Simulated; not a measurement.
# Yb3Tl, PBE: a self-consistent calculation at fixed positions

Program: an electronic-structure code (development build), plane waves with its own PAW datasets. The cell is a known structure type with other elements put in, then strained and with its atoms displaced. It was generated, and needn't be a real material.

## Input

Lengths are in Å, energies in eV and positions fractional. Keys for the starting density, mixing and convergence are left out.

```yaml
crystal:
  lattice:
    - [4.563928, -0.029144, -0.104773]
    - [-0.029144, 4.756493, -0.01524]
    - [-0.104773, -0.01524, 4.571873]
  symmetry: { detect: false, time_reversal: true }
  atoms:
    - { symbol: Yb, position: [0.021116, 0.461662, 0.483082], spin: 1.0 }
    - { symbol: Yb, position: [0.535673, 0.015581, 0.477881], spin: 1.0 }
    - { symbol: Yb, position: [0.474085, 0.493103, 0.942328], spin: 1.0 }
    - { symbol: Tl, position: [0.929195, 0.02146, 0.031516] }
kpoints:
  mp_grid: { grid: [4, 4, 4], shift: [0.5, 0.5, 0.0] }
magnetization:
  spin_polarized: true
scf:
  occupations: { method: fermi_dirac }
  lower_state_search: "off"
hamiltonian:
  pseudopotentials: { kind: paw }
  xc: pbe
basis:
  ecutwfc: 420
```

## Result

- Free energy: -52828.6752 eV per cell, -13207.1688 eV per atom (its zero depends on the PAW datasets)
- Energy extrapolated to zero smearing: -52828.5378 eV per cell
- Valence electrons: 85
- k-points at the start of the run: 32
- Spin: collinear, with every site's spin moment under 0.01 μB

Electrons near each atom are the smooth valence density's integral over a sphere (radii in Å: Yb 1.40, Tl 1.40). The spheres may overlap, only waves up to 11 Å⁻¹ are summed, and the values aren't ionic charges.

| Atom | Electrons |
|---|---|
| Yb 1 | 22.21 |
| Yb 2 | 22.23 |
| Yb 3 | 22.18 |
| Tl 4 | 11.57 |

Long-wave Fourier components of the smooth valence density, as its integral over the cell times exp(-iG·r), in electrons:

| h k l | d, Å | Re | Im |
|---|---|---|---|
| 0 1 0 | 4.756 | -9.79 | -9.02 |
| 0 0 1 | 4.568 | -11.4 | 0.25 |
| 1 0 0 | 4.560 | -10.5 | 2.78 |
| 1 -1 0 | 3.313 | -9.66 | 14.8 |
| 0 1 -1 | 3.306 | -8.42 | 12.3 |
| 1 0 -1 | 3.304 | -11.5 | 5.97 |
| 0 1 1 | 3.283 | -9.64 | -4.13 |
| 1 1 0 | 3.271 | -9.34 | 9.44 |
| 1 0 1 | 3.156 | -7.53 | -7.66 |
| 1 -1 -1 | 2.719 | 47.8 | -10.6 |
| 1 1 -1 | 2.708 | 49.6 | -6.23 |
| 1 -1 1 | 2.646 | 48.6 | 5.39 |
| 1 1 1 | 2.613 | 47.7 | 9.17 |
| 0 2 0 | 2.378 | 45.0 | 3.64 |

This state isn't known to be the ground state.
